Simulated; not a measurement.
# Mn2V2As2, PBE: a self-consistent calculation at fixed positions

Program: an electronic-structure code (development build), plane waves with its own PAW datasets. The cell is strained, with displaced atoms. It was generated, and needn't be a real material.

## Input

Lengths are in Å, energies in eV and positions fractional. Keys for the starting density, mixing and convergence are left out.

```yaml
crystal:
  lattice:
    - [3.767392, -0.000225, 0.000186]
    - [-0.000225, 3.766715, 0.002422]
    - [0.000324, 0.004219, 6.555706]
  atoms:
    - { symbol: Mn, position: [0.009495, 0.482189, 0.361256] }
    - { symbol: Mn, position: [0.509093, 0.008044, 0.639393] }
    - { symbol: V, position: [0.98909, 0.008401, 0.002951] }
    - { symbol: V, position: [0.485618, 0.461874, 0.002619] }
    - { symbol: As, position: [0.997413, 0.511084, 0.710245] }
    - { symbol: As, position: [0.502231, 0.994901, 0.263237] }
kpoints:
  mp_grid: { grid: [5, 5, 3], shift: [0.0, 0.0, 0.5] }
magnetization:
  spin_polarized: false
scf:
  occupations: { method: fermi_dirac }
  lower_state_search: "off"
hamiltonian:
  pseudopotentials: { kind: paw }
  xc: pbe
basis:
  ecutwfc: 420
```

## Result

- Free energy: -23334.4448 eV per cell, -3889.0741 eV per atom (its zero depends on the PAW datasets)
- Energy extrapolated to zero smearing: -23334.3036 eV per cell
- Valence electrons: 86
- k-points at the start of the run: 38
- Spin: not polarised

Electrons near each atom are the smooth valence density's integral over a sphere (radii in Å: Mn 1.40, V 1.40, As 1.40). The spheres may overlap, only waves up to 11 Å⁻¹ are summed, and the values aren't ionic charges.

| Atom | Electrons |
|---|---|
| Mn 1 | 14.40 |
| Mn 2 | 14.31 |
| V 3 | 12.33 |
| V 4 | 12.33 |
| As 5 | 14.33 |
| As 6 | 14.39 |

Long-wave Fourier components of the smooth valence density, as its integral over the cell times exp(-iG·r), in electrons:

| h k l | d, Å | Re | Im |
|---|---|---|---|
| 0 0 1 | 6.556 | 1.21 | -0.75 |
| 1 0 0 | 3.767 | 0.01 | 0.11 |
| 0 1 0 | 3.767 | 0.35 | -3.60 |
| 0 0 2 | 3.278 | -5.84 | -3.96 |
| 0 1 1 | 3.268 | 1.06 | -5.74 |
| 1 0 1 | 3.267 | -2.79 | 3.78 |
| 1 0 -1 | 3.266 | -0.76 | -4.24 |
| 0 1 -1 | 3.264 | 2.93 | 2.36 |
| 1 -1 0 | 2.664 | -22.5 | 1.14 |
| 1 1 0 | 2.663 | -22.9 | 3.48 |
| 0 1 2 | 2.474 | -0.16 | -14.8 |
| 1 0 2 | 2.473 | 2.16 | 11.7 |
| 1 0 -2 | 2.473 | -0.06 | -12.5 |
| 0 1 -2 | 2.471 | -1.57 | 9.50 |

This state isn't known to be the ground state.
